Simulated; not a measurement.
# Mg2Se6As2, HSE06: a self-consistent calculation at fixed positions

Program: an electronic-structure code (development build), plane waves with its own PAW datasets. The cell is a known structure type with other elements put in, then strained and with its atoms displaced. It was generated, and needn't be a real material.

## Input

Lengths are in Å, energies in eV and positions fractional. Keys for the starting density, mixing and convergence are left out.

```yaml
crystal:
  lattice:
    - [6.359117, 0.146541, 0.042521]
    - [-3.05265, 5.62837, -0.173749]
    - [-0.039911, -3.986169, 7.018863]
  atoms:
    - { symbol: Mg, position: [0.172363, 0.354467, 0.490976] }
    - { symbol: Mg, position: [0.812174, 0.686782, 0.483248] }
    - { symbol: Se, position: [0.388731, 0.076856, 0.230478] }
    - { symbol: Se, position: [0.112157, 0.519393, 0.228914] }
    - { symbol: Se, position: [0.727525, 0.872723, 0.249187] }
    - { symbol: Se, position: [0.60538, 0.859616, 0.723798] }
    - { symbol: Se, position: [0.899505, 0.462494, 0.761506] }
    - { symbol: Se, position: [0.265972, 0.170486, 0.752381] }
    - { symbol: As, position: [0.413384, 0.868038, 0.349887] }
    - { symbol: As, position: [0.570173, 0.12205, 0.667847] }
kpoints:
  mp_grid: { grid: [2, 2, 2], shift: [0, 0, 0] }
magnetization:
  spin_polarized: false
scf:
  occupations: { method: fermi_dirac, width: 0.0147 }
hamiltonian:
  pseudopotentials: { kind: paw }
  xc: hse06
total_charge: -1
basis:
  ecutwfc: 420
```

## Result

The hybrid ran on the mesh above. Its free energy and density were then corrected to a 4×4×3 mesh, by adding the change that a PBE run showed between the two meshes.

- Free energy: -46375.4645 eV per cell, -4637.5465 eV per atom (its zero depends on the PAW datasets)
- Valence electrons: 147
- k-points at the start of the run: 8
- Spin: not polarised

Electrons near each atom are the smooth valence density's integral over a sphere (radii in Å: Mg 1.40, Se 1.40, As 1.40). The spheres may overlap, only waves up to 11 Å⁻¹ are summed, and the values aren't ionic charges.

| Atom | Electrons |
|---|---|
| Mg 1 | 8.79 |
| Mg 2 | 8.88 |
| Se 3 | 15.47 |
| Se 4 | 15.68 |
| Se 5 | 15.30 |
| Se 6 | 15.54 |
| Se 7 | 15.46 |
| Se 8 | 15.24 |
| As 9 | 15.80 |
| As 10 | 15.57 |

Long-wave Fourier components of the smooth valence density, as its integral over the cell times exp(-iG·r), in electrons:

| h k l | d, Å | Re | Im |
|---|---|---|---|
| 0 0 1 | 6.909 | -30.1 | -0.59 |
| 0 1 -1 | 5.565 | -30.1 | -0.16 |
| 1 0 0 | 5.441 | -18.6 | -2.10 |
| 1 -1 0 | 5.215 | -24.8 | 7.67 |
| 1 0 -1 | 4.995 | 23.7 | -1.63 |
| 1 -1 1 | 4.897 | 12.2 | -0.04 |
| 0 1 0 | 4.879 | 19.1 | 2.12 |
| 0 1 -2 | 3.939 | -10.7 | 6.92 |
| 1 0 1 | 3.796 | -8.10 | -2.79 |
| 1 -1 -1 | 3.683 | -9.55 | -9.07 |
| 0 0 2 | 3.455 | -63.7 | -4.48 |
| 1 0 -2 | 3.366 | 9.74 | -4.13 |
| 1 -1 2 | 3.361 | 22.7 | 0.27 |
| 1 1 -1 | 3.325 | 4.52 | 1.86 |

This state isn't known to be the ground state.
